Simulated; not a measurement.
# Y2As3, PBE0 with spin-orbit coupling: a self-consistent calculation at fixed positions

Program: an electronic-structure code (development build), plane waves with its own PAW datasets. The cell is a crystal's, with a point defect. It was generated, and needn't be a real material.

## Input

Lengths are in Å, energies in eV and positions fractional. Keys for the starting density, mixing and convergence are left out.

```yaml
crystal:
  lattice:
    - [-0.106598, 3.349407, 0.060287]
    - [4.807798, -1.821147, -0.038568]
    - [-0.827957, 1.576049, -7.195601]
  atoms:
    - { symbol: "Y", position: [0.834379, 0.327939, 0.690419] }
    - { symbol: "Y", position: [0.12797, 0.619856, 0.291623] }
    - { symbol: As, position: [0.2683, 0.266379, 0.951831] }
    - { symbol: As, position: [0.942129, 0.788335, 0.011898] }
    - { symbol: As, position: [0.719268, 0.756201, 0.651616] }
kpoints:
  mp_grid: { grid: [4, 2, 2], shift: [0, 0, 0] }
magnetization:
  noncollinear: true
  spin_orbit: true
scf:
  occupations: { method: fermi_dirac }
hamiltonian:
  pseudopotentials: { kind: paw_fr }
  xc: pbe0
basis:
  ecutwfc: 420
```

## Result

The hybrid ran on the mesh above. Its free energy and density were then corrected to a 6×4×3 mesh, by adding the change that a PBE run showed between the two meshes.

- Free energy: -22269.9723 eV per cell, -4453.9945 eV per atom (its zero depends on the PAW datasets)
- Valence electrons: 67
- k-points at the start of the run: 12
- Spin: spinor wavefunctions, with every site's spin moment under 0.01 μB

Electrons near each atom are the smooth valence density's integral over a sphere (radii in Å: Y 1.40, As 1.40). The spheres may overlap, only waves up to 11 Å⁻¹ are summed, and the values aren't ionic charges.

| Atom | Electrons |
|---|---|
| Y 1 | 9.34 |
| Y 2 | 8.91 |
| As 3 | 14.43 |
| As 4 | 14.18 |
| As 5 | 14.28 |

Long-wave Fourier components of the smooth valence density, as its integral over the cell times exp(-iG·r), in electrons:

| h k l | d, Å | Re | Im |
|---|---|---|---|
| 0 0 1 | 7.224 | 13.2 | 14.2 |
| 0 1 0 | 4.721 | -7.20 | 10.8 |
| 0 1 -1 | 4.159 | -1.36 | -7.42 |
| 0 1 1 | 3.772 | 8.49 | -4.14 |
| 0 0 2 | 3.612 | 6.51 | -7.30 |
| 1 -1 1 | 3.143 | 10.8 | 0.81 |
| 1 -1 0 | 3.140 | 15.4 | -5.73 |
| 1 0 0 | 3.062 | 12.8 | 4.40 |
| 0 1 -2 | 3.028 | -5.39 | -0.05 |
| 1 0 1 | 2.979 | -5.26 | -16.1 |
| 0 1 2 | 2.732 | 17.1 | -2.78 |
| 1 0 -1 | 2.682 | 18.3 | -8.18 |
| 1 -1 2 | 2.679 | 18.1 | -11.8 |
| 1 -1 -1 | 2.673 | 13.7 | -18.7 |

This state isn't known to be the ground state.
